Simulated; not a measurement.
# K2Zn2Sb2, a composed functional: a self-consistent calculation at fixed positions

Program: an electronic-structure code (development build), plane waves with its own PAW datasets. The cell is a known structure type with other elements put in, at an estimated volume, with no exact symmetry. It was generated, and needn't be a real material.

## Input

Lengths are in Å, energies in eV and positions fractional. Keys for the starting density, mixing and convergence are left out.

```yaml
crystal:
  lattice:
    - [4.48161445, 0.01405937, 0.03732721]
    - [-2.22863145, 3.7087523, -0.13372498]
    - [0.09030963, -0.32144376, 10.46061266]
  atoms:
    - { symbol: K, position: [0.964656, 0.024525, 0.008931] }
    - { symbol: K, position: [0.999807, 0.072811, 0.496954] }
    - { symbol: Zn, position: [0.31283, 0.628688, 0.760732] }
    - { symbol: Zn, position: [0.71988, 0.391324, 0.227823] }
    - { symbol: Sb, position: [0.269692, 0.694117, 0.24976] }
    - { symbol: Sb, position: [0.7182, 0.35829, 0.746615] }
kpoints:
  mp_grid: { grid: [3, 4, 1], shift: [0, 0, 0] }
magnetization:
  spin_polarized: false
scf:
  occupations: { method: fermi_dirac, width: 0.0856 }
hamiltonian:
  pseudopotentials: { kind: paw }
  xc: { exchange: pbesol, correlation: pbesol, exx: { coeff: 0.16 } }
basis:
  ecutwfc: 420
```

## Result

The hybrid ran on the mesh above. Its free energy and density were then corrected to a 5×5×2 mesh, by adding the change that a PBEsol run showed between the two meshes.

- Free energy: -22466.0382 eV per cell, -3744.3397 eV per atom (its zero depends on the PAW datasets)
- Valence electrons: 72
- k-points at the start of the run: 7
- Spin: not polarised

Electrons near each atom are the smooth valence density's integral over a sphere (radii in Å: K 1.40, Zn 1.40, Sb 1.40). The spheres may overlap, only waves up to 11 Å⁻¹ are summed, and the values aren't ionic charges.

| Atom | Electrons |
|---|---|
| K 1 | 7.85 |
| K 2 | 7.84 |
| Zn 3 | 11.44 |
| Zn 4 | 11.60 |
| Sb 5 | 13.48 |
| Sb 6 | 13.36 |

Long-wave Fourier components of the smooth valence density, as the integral over the cell of the density times exp(-iG·r), in electrons:

| h k l | d, Å | Re | Im |
|---|---|---|---|
| 0 0 1 | 10.444 | 2.09 | -0.52 |
| 0 0 2 | 5.222 | -31.2 | -2.56 |
| 1 0 0 | 3.848 | 3.18 | 1.76 |
| 1 -1 0 | 3.824 | -13.5 | 1.88 |
| 0 1 0 | 3.710 | -12.6 | -0.97 |
| 1 -1 1 | 3.646 | -4.16 | 2.00 |
| 1 0 -1 | 3.631 | 2.32 | 4.81 |
| 1 0 1 | 3.591 | -3.38 | -1.32 |
| 0 1 -1 | 3.567 | -5.83 | 4.07 |
| 1 -1 -1 | 3.538 | 3.17 | -3.57 |
| 0 0 3 | 3.482 | -5.01 | -1.85 |
| 0 1 1 | 3.430 | 4.02 | -1.04 |
| 1 -1 2 | 3.156 | 27.8 | 7.19 |
| 1 0 -2 | 3.124 | 14.2 | 1.34 |

This state isn't known to be the ground state.
